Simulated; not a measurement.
# MgCl2O2H4, PBEsol: a self-consistent calculation at fixed positions

Program: an electronic-structure code (development build), plane waves with its own PAW datasets. The cell is strained, with displaced atoms. It was generated, and needn't be a real material.

## Input

Lengths are in Å, energies in eV and positions fractional. Keys for the starting density, mixing and convergence are left out.

```yaml
crystal:
  lattice:
    - [3.868959, 4.32565, 0.134934]
    - [3.892797, -4.346302, -0.143602]
    - [0.573332, -0.118788, -3.637439]
  atoms:
    - { symbol: Mg, position: [0.003215, 0.013071, 0.002973] }
    - { symbol: Cl, position: [0.217732, 0.214995, 0.430966] }
    - { symbol: Cl, position: [0.764361, 0.74726, 0.543915] }
    - { symbol: O, position: [0.232757, 0.772649, 0.010863] }
    - { symbol: O, position: [0.752208, 0.244392, 0.017635] }
    - { symbol: H, position: [0.421385, 0.820146, 0.995339] }
    - { symbol: H, position: [0.177742, 0.578942, 0.039613] }
    - { symbol: H, position: [0.588497, 0.170651, 0.047973] }
    - { symbol: H, position: [0.793778, 0.394314, 0.970853] }
kpoints:
  mp_grid: { grid: [3, 3, 5], shift: [0.5, 0.5, 0.0] }
magnetization:
  spin_polarized: false
scf:
  occupations: { method: cold, width: 0.0271 }
  lower_state_search: "off"
hamiltonian:
  pseudopotentials: { kind: paw }
  xc: pbesol
basis:
  ecutwfc: 420
```

## Result

- Free energy: -5223.4368 eV per cell, -580.3819 eV per atom (its zero depends on the PAW datasets)
- Energy extrapolated to zero smearing: -5223.4368 eV per cell
- Valence electrons: 40
- k-points at the start of the run: 23
- Spin: not polarised

Electrons near each atom are the smooth valence density's integral over a sphere (radii in Å: Mg 1.40, Cl 1.28, O 0.95, H 0.66). The spheres may overlap, only waves up to 11 Å⁻¹ are summed, and the values aren't ionic charges.

| Atom | Electrons |
|---|---|
| Mg 1 | 9.21 |
| Cl 2 | 6.25 |
| Cl 3 | 6.20 |
| O 4 | 5.78 |
| O 5 | 6.08 |
| H 6 | 0.75 |
| H 7 | 0.70 |
| H 8 | 0.96 |
| H 9 | 1.32 |

Long-wave Fourier components of the smooth valence density, as its integral over the cell times exp(-iG·r), in electrons:

| h k l | d, Å | Re | Im |
|---|---|---|---|
| 1 0 0 | 5.753 | 10.3 | 0.08 |
| 0 1 0 | 5.726 | 10.2 | -0.66 |
| 1 -1 0 | 4.329 | 5.65 | -1.14 |
| 1 1 0 | 3.833 | 9.57 | -2.41 |
| 0 0 1 | 3.631 | 11.1 | -1.89 |
| 0 1 1 | 3.315 | 4.01 | -1.67 |
| 1 0 1 | 3.180 | 3.73 | -0.65 |
| 1 0 -1 | 2.972 | 8.46 | 0.08 |
| 2 0 0 | 2.877 | -8.42 | -1.98 |
| 1 -1 -1 | 2.875 | -9.25 | -0.26 |
| 1 1 1 | 2.870 | 21.5 | -0.32 |
| 0 1 -1 | 2.867 | 9.21 | -0.43 |
| 0 2 0 | 2.863 | -8.34 | -1.70 |
| 2 -1 0 | 2.705 | 7.21 | -0.13 |

This state isn't known to be the ground state.
